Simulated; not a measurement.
# Ba2Tl6TbSb, PBE: a self-consistent calculation at fixed positions

Program: an electronic-structure code (development build), plane waves with its own PAW datasets. The cell is a known structure type with other elements put in, at an estimated volume. It was generated, and needn't be a real material.

## Input

Lengths are in Å, energies in eV and positions fractional. Keys for the starting density, mixing and convergence are left out.

```yaml
crystal:
  lattice:
    - [0.0, 5.075537, 5.075537]
    - [5.075537, 0.0, 5.075537]
    - [5.075537, 5.075537, 0.0]
  atoms:
    - { symbol: Ba, position: [0.25, 0.25, 0.25] }
    - { symbol: Ba, position: [0.75, 0.75, 0.75] }
    - { symbol: Tl, position: [0.765, 0.235, 0.235] }
    - { symbol: Tl, position: [0.235, 0.765, 0.235] }
    - { symbol: Tl, position: [0.235, 0.765, 0.765] }
    - { symbol: Tl, position: [0.765, 0.235, 0.765] }
    - { symbol: Tl, position: [0.235, 0.235, 0.765] }
    - { symbol: Tl, position: [0.765, 0.765, 0.235] }
    - { symbol: Tb, position: [0.5, 0.5, 0.5] }
    - { symbol: Sb, position: [0.0, 0.0, 0.0] }
kpoints:
  mp_grid: { grid: [3, 3, 3], shift: [0.0, 0.0, 0.0] }
magnetization:
  spin_polarized: false
scf:
  occupations: { method: fermi_dirac }
  lower_state_search: "off"
hamiltonian:
  pseudopotentials: { kind: paw }
  xc: pbe
basis:
  ecutwfc: 420
```

## Result

- Free energy: -96977.7648 eV per cell, -9697.7765 eV per atom (its zero depends on the PAW datasets)
- Energy extrapolated to zero smearing: -96977.3824 eV per cell
- Valence electrons: 132
- k-points at the start of the run: 4
- Spin: not polarised

Electrons near each atom are the smooth valence density's integral over a sphere (radii in Å: Ba 1.40, Tl 1.40, Tb 1.40, Sb 1.40). The spheres may overlap, only waves up to 11 Å⁻¹ are summed, and the values aren't ionic charges.

| Atom | Electrons |
|---|---|
| Ba 1 | 7.42 |
| Ba 2 | 7.42 |
| Tl 3 | 11.67 |
| Tl 4 | 11.67 |
| Tl 5 | 11.67 |
| Tl 6 | 11.67 |
| Tl 7 | 11.67 |
| Tl 8 | 11.67 |
| Tb 9 | 17.42 |
| Sb 10 | 14.44 |

Long-wave Fourier components of the smooth valence density, as its integral over the cell times exp(-iG·r), in electrons:

| h k l | d, Å | Re | Im |
|---|---|---|---|
| 0 0 1 | 5.861 | 2.34 | 0.00 |
| 0 1 0 | 5.861 | 2.34 | 0.00 |
| 1 0 0 | 5.861 | 2.34 | 0.00 |
| 1 1 1 | 5.861 | 2.34 | 0.00 |
| 0 1 1 | 5.075 | 35.4 | 0.00 |
| 1 0 1 | 5.075 | 35.4 | 0.00 |
| 1 1 0 | 5.075 | 35.4 | 0.00 |
| 0 1 -1 | 3.589 | 16.5 | 0.00 |
| 1 0 -1 | 3.589 | 16.5 | 0.00 |
| 1 1 2 | 3.589 | 16.5 | 0.00 |
| 1 2 1 | 3.589 | 16.5 | 0.00 |
| 1 -1 0 | 3.589 | 16.5 | 0.00 |
| 2 1 1 | 3.589 | 16.5 | 0.00 |
| 0 1 2 | 3.061 | -3.99 | 0.00 |

This state isn't known to be the ground state.
